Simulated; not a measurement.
# Se2H4, a composed functional: a self-consistent calculation at fixed positions

Program: an electronic-structure code (development build), plane waves with its own PAW datasets. The cell is strained, with displaced atoms. It was generated, and needn't be a real material.

## Input

Lengths are in Å, energies in eV and positions fractional. Keys for the starting density, mixing and convergence are left out.

```yaml
crystal:
  lattice:
    - [-2.909936, 5.866395, 3.035625]
    - [3.187208, 0.060674, 3.191548]
    - [3.120101, 2.97439, 0.12778]
  atoms:
    - { symbol: Se, position: [0.004223, 0.044454, 0.974661] }
    - { symbol: Se, position: [0.498658, 0.490279, 0.997912] }
    - { symbol: H, position: [0.123597, 0.373961, 0.255274] }
    - { symbol: H, position: [0.623788, 0.884107, 0.245754] }
    - { symbol: H, position: [0.377429, 0.131382, 0.747309] }
    - { symbol: H, position: [0.868049, 0.626674, 0.743648] }
kpoints:
  mp_grid: { grid: [2, 3, 3], shift: [0, 0, 0] }
magnetization:
  spin_polarized: false
scf:
  occupations: { method: fermi_dirac }
hamiltonian:
  pseudopotentials: { kind: paw }
  xc:
    exchange: pbe
    correlation: pbe
    exx: [{ coeff: 0.388, omega: 0.648 }, { coeff: 0.095 }]
basis:
  ecutwfc: 420
```

## Result

The hybrid ran on the mesh above. Its free energy and density were then corrected to a 3×5×5 mesh, by adding the change that a PBE run showed between the two meshes.

- Free energy: -10996.1099 eV per cell, -1832.6850 eV per atom (its zero depends on the PAW datasets)
- Valence electrons: 36
- k-points at the start of the run: 10
- Spin: not polarised

Electrons near each atom are the smooth valence density's integral over a sphere (radii in Å: Se 1.40, H 0.66). The spheres may overlap, only waves up to 11 Å⁻¹ are summed, and the values aren't ionic charges.

| Atom | Electrons |
|---|---|
| Se 1 | 14.49 |
| Se 2 | 14.50 |
| H 3 | 0.38 |
| H 4 | 0.37 |
| H 5 | 0.37 |
| H 6 | 0.37 |

Long-wave Fourier components of the smooth valence density, as the integral over the cell of the density times exp(-iG·r), in electrons:

| h k l | d, Å | Re | Im |
|---|---|---|---|
| 1 0 0 | 6.838 | -0.05 | -0.47 |
| 0 1 1 | 3.796 | -0.04 | -2.41 |
| 0 1 0 | 3.744 | -0.45 | -4.19 |
| 1 1 1 | 3.627 | 23.8 | -0.76 |
| 1 0 1 | 3.560 | -0.16 | 1.33 |
| 1 -1 0 | 3.530 | 23.2 | 2.33 |
| 0 0 1 | 3.436 | 23.0 | 2.01 |
| 2 0 0 | 3.419 | 23.2 | -0.43 |
| 1 1 0 | 3.083 | 19.2 | -2.55 |
| 1 -1 -1 | 3.079 | 19.7 | 0.23 |
| 2 0 1 | 2.938 | 19.1 | 1.38 |
| 2 1 1 | 2.823 | -0.06 | -2.64 |
| 2 -1 0 | 2.753 | -0.20 | 2.74 |
| 1 0 -1 | 2.739 | -0.18 | -1.78 |

This state isn't known to be the ground state.
